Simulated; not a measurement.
# Rb4Cu2Cl8, a composed functional +U: a self-consistent calculation at fixed positions

Program: an electronic-structure code (development build), plane waves with its own PAW datasets. The cell is a slab in vacuum. It was generated, and needn't be a real material.

## Input

Lengths are in Å, energies in eV and positions fractional. Keys for the starting density, mixing and convergence are left out.

```yaml
crystal:
  lattice:
    - [10.940556, 0.0, 0.0]
    - [2.146717, 6.692896, 0.0]
    - [0.0, 0.0, 21.07017941]
  atoms:
    - { symbol: Rb, position: [0.67778, 0.662639, 0.41216889] }
    - { symbol: Rb, position: [0.179336, 0.906239, 0.42235017] }
    - { symbol: Rb, position: [0.993873, 0.474551, 0.53354586] }
    - { symbol: Rb, position: [0.469704, 0.250254, 0.53182813] }
    - { symbol: Cu, position: [0.830738, 0.093506, 0.4752316] }
    - { symbol: Cu, position: [0.644998, 0.672431, 0.59658626] }
    - { symbol: Cl, position: [0.711149, 0.35237, 0.53178909] }
    - { symbol: Cl, position: [0.947872, 0.282134, 0.40341375] }
    - { symbol: Cl, position: [0.922347, 0.819612, 0.41960945] }
    - { symbol: Cl, position: [0.715498, 0.862777, 0.543128] }
    - { symbol: Cl, position: [0.017653, 0.971356, 0.54151464] }
    - { symbol: Cl, position: [0.432486, 0.790964, 0.51778038] }
    - { symbol: Cl, position: [0.64264, 0.17176, 0.40348465] }
    - { symbol: Cl, position: [0.217851, 0.416976, 0.42257803] }
kpoints:
  mp_grid: { grid: [2, 3, 1], shift: [0.5, 0.5, 0.0] }
magnetization:
  spin_polarized: false
scf:
  occupations: { method: fermi_dirac }
  lower_state_search: "off"
hamiltonian:
  pseudopotentials: { kind: paw }
  xc: { exchange: pbe, correlation: pbe }
  hubbard:
    projectors: all-electron-ortho-atomic
    sites: [{ species: Cu, l: d, u: 7.71, j: 0.91 }]
efield:
  axis: 3
  dipole_correction: true
basis:
  ecutwfc: 420
```

## Result

- Free energy: -34969.1166 eV per cell, -2497.7940 eV per atom (its zero depends on the PAW datasets)
- Energy extrapolated to zero smearing: -34968.9798 eV per cell
- Valence electrons: 130
- k-points at the start of the run: 3
- Spin: not polarised

Electrons near each atom are the smooth valence density's integral over a sphere (radii in Å: Rb 1.40, Cu 1.40, Cl 1.28). The spheres may overlap, only waves up to 11 Å⁻¹ are summed, and the values aren't ionic charges.

| Atom | Electrons |
|---|---|
| Rb 1 | 7.45 |
| Rb 2 | 7.48 |
| Rb 3 | 7.46 |
| Rb 4 | 7.46 |
| Cu 5 | 18.59 |
| Cu 6 | 18.39 |
| Cl 7 | 6.26 |
| Cl 8 | 6.14 |
| Cl 9 | 6.19 |
| Cl 10 | 6.33 |
| Cl 11 | 6.17 |
| Cl 12 | 6.16 |
| Cl 13 | 6.13 |
| Cl 14 | 6.10 |

Eigenvalues of the Hubbard occupation matrices (for one spin):

- Cu 5 3d: 0.85 0.98 1.00 1.00 1.00
- Cu 6 3d: 0.98 0.99 1.00 1.00 1.00

Long-wave Fourier components of the smooth valence density, as its integral over the cell times exp(-iG·r), in electrons:

| h k l | d, Å | Re | Im |
|---|---|---|---|
| 0 0 1 | 21.070 | -117 | -6.13 |
| 0 0 2 | 10.535 | 83.9 | 8.92 |
| 1 0 0 | 10.418 | 4.75 | 42.9 |
| 1 0 1 | 9.339 | -10.3 | -50.1 |
| 1 0 -1 | 9.339 | -0.14 | -26.5 |
| 1 0 2 | 7.408 | 14.8 | 46.0 |
| 1 0 -2 | 7.408 | -2.13 | 6.64 |
| 0 0 3 | 7.023 | -42.0 | -7.04 |
| 0 1 0 | 6.693 | 8.54 | 5.49 |
| 1 1 0 | 6.626 | 8.58 | -6.97 |
| 0 1 1 | 6.379 | -19.8 | -9.98 |
| 0 1 -1 | 6.379 | 0.88 | 3.54 |
| 1 1 1 | 6.321 | 0.15 | -3.19 |
| 1 1 -1 | 6.321 | -19.1 | 11.7 |

This state isn't known to be the ground state.
